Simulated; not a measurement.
# Mg2Bi2O6, BLYP: a self-consistent calculation at fixed positions

Program: an electronic-structure code (development build), plane waves with its own PAW datasets. The cell is a known structure type with other elements put in, at an estimated volume. It was generated, and needn't be a real material.

## Input

Lengths are in Å, energies in eV and positions fractional. Keys for the starting density, mixing and convergence are left out.

```yaml
crystal:
  lattice:
    - [2.717321, 4.706538, 0.0]
    - [-2.717321, 4.706538, 0.0]
    - [-2.717321, 1.568842, 5.042248]
  atoms:
    - { symbol: Mg, position: [0.359, 0.282, 0.077] }
    - { symbol: Mg, position: [0.641, 0.718, 0.923] }
    - { symbol: Bi, position: [0.15363, 0.69274, 0.46089] }
    - { symbol: Bi, position: [0.84637, 0.30726, 0.53911] }
    - { symbol: O, position: [0.5606, 0.2231, 0.7308] }
    - { symbol: O, position: [0.2163, 0.8298, 0.7308] }
    - { symbol: O, position: [0.9539, 0.4855, 0.7308] }
    - { symbol: O, position: [0.4394, 0.7769, 0.2692] }
    - { symbol: O, position: [0.7837, 0.1702, 0.2692] }
    - { symbol: O, position: [0.0461, 0.5145, 0.2692] }
kpoints:
  mp_grid: { grid: [4, 5, 4], shift: [0.0, 0.0, 0.5] }
magnetization:
  spin_polarized: false
scf:
  occupations: { method: gaussian, width: 0.0709 }
  lower_state_search: "off"
hamiltonian:
  pseudopotentials: { kind: paw }
  xc: blyp
basis:
  ecutwfc: 420
```

## Result

- Free energy: -32117.7957 eV per cell, -3211.7796 eV per atom (its zero depends on the PAW datasets)
- Energy extrapolated to zero smearing: -32117.7942 eV per cell
- Valence electrons: 86
- k-points at the start of the run: 40
- Spin: not polarised

Electrons near each atom are the smooth valence density's integral over a sphere (radii in Å: Mg 1.40, Bi 1.40, O 0.95). The spheres may overlap, only waves up to 11 Å⁻¹ are summed, and the values aren't ionic charges.

| Atom | Electrons |
|---|---|
| Mg 1 | 8.93 |
| Mg 2 | 8.93 |
| Bi 3 | 13.40 |
| Bi 4 | 13.40 |
| O 5 | 5.77 |
| O 6 | 5.77 |
| O 7 | 5.77 |
| O 8 | 5.77 |
| O 9 | 5.77 |
| O 10 | 5.77 |

Long-wave Fourier components of the smooth valence density, as its integral over the cell times exp(-iG·r), in electrons:

| h k l | d, Å | Re | Im |
|---|---|---|---|
| 0 0 1 | 5.042 | -11.1 | 0.00 |
| 0 1 1 | 4.494 | 4.48 | 0.00 |
| 1 0 0 | 4.494 | 4.48 | 0.00 |
| 1 1 0 | 4.494 | 4.48 | 0.00 |
| 0 1 0 | 3.996 | -13.7 | 0.00 |
| 1 0 -1 | 3.996 | -13.7 | 0.00 |
| 1 1 1 | 3.996 | -13.8 | 0.00 |
| 0 1 2 | 2.948 | -21.8 | 0.00 |
| 1 0 1 | 2.948 | -21.8 | 0.00 |
| 1 1 -1 | 2.948 | -21.8 | 0.00 |
| 1 2 1 | 2.717 | 15.5 | 0.00 |
| 1 -1 -1 | 2.717 | 15.5 | 0.00 |
| 2 1 0 | 2.717 | 15.5 | 0.00 |
| 0 1 -1 | 2.545 | 3.93 | 0.00 |

This state isn't known to be the ground state.
